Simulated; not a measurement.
# Re2S2, PBE: a self-consistent calculation at fixed positions

Program: an electronic-structure code (development build), plane waves with its own PAW datasets. The cell is disordered. It was generated, and needn't be a real material.

## Input

Lengths are in Å, energies in eV and positions fractional. Keys for the starting density, mixing and convergence are left out.

```yaml
crystal:
  lattice:
    - [4.416062, 0.410002, 0.24939]
    - [8.8e-05, 4.087209, -0.382314]
    - [-0.534073, -0.348825, 4.001097]
  atoms:
    - { symbol: Re, position: [0.034391, 0.885372, 0.912763] }
    - { symbol: Re, position: [0.501457, 0.848102, 0.437849] }
    - { symbol: S, position: [0.005955, 0.470694, 0.339812] }
    - { symbol: S, position: [0.687567, 0.394068, 0.789796] }
kpoints:
  mp_grid: { grid: [4, 5, 5], shift: [0.0, 0.5, 0.0] }
magnetization:
  spin_polarized: false
scf:
  occupations: { method: fermi_dirac, width: 0.0481 }
  lower_state_search: "off"
hamiltonian:
  pseudopotentials: { kind: paw }
  xc: pbe
basis:
  ecutwfc: 420
```

## Result

- Free energy: -23535.3725 eV per cell, -5883.8431 eV per atom (its zero depends on the PAW datasets)
- Energy extrapolated to zero smearing: -23535.3537 eV per cell
- Valence electrons: 42
- k-points at the start of the run: 51
- Spin: not polarised

Electrons near each atom are the smooth valence density's integral over a sphere (radii in Å: Re 1.40, S 1.32). The spheres may overlap, only waves up to 11 Å⁻¹ are summed, and the values aren't ionic charges.

| Atom | Electrons |
|---|---|
| Re 1 | 13.39 |
| Re 2 | 13.33 |
| S 3 | 5.36 |
| S 4 | 5.41 |

Long-wave Fourier components of the smooth valence density, as its integral over the cell times exp(-iG·r), in electrons:

| h k l | d, Å | Re | Im |
|---|---|---|---|
| 1 0 0 | 4.415 | 2.15 | 1.24 |
| 0 1 0 | 4.029 | 7.42 | 12.5 |
| 0 0 1 | 3.978 | -1.77 | 1.97 |
| 0 1 -1 | 3.110 | 0.90 | -3.44 |
| 1 1 0 | 3.091 | 2.15 | -4.44 |
| 1 0 -1 | 3.063 | 14.4 | -5.13 |
| 1 -1 0 | 2.873 | -2.76 | -1.68 |
| 1 0 1 | 2.858 | 10.8 | 3.10 |
| 1 1 -1 | 2.687 | 14.1 | -0.01 |
| 0 1 1 | 2.615 | 1.98 | -0.10 |
| 1 -1 1 | 2.419 | 13.4 | -5.44 |
| 1 1 1 | 2.252 | 5.44 | 12.3 |
| 1 -1 -1 | 2.248 | 0.84 | -12.2 |
| 2 0 0 | 2.207 | 10.6 | -3.22 |

This state isn't known to be the ground state.
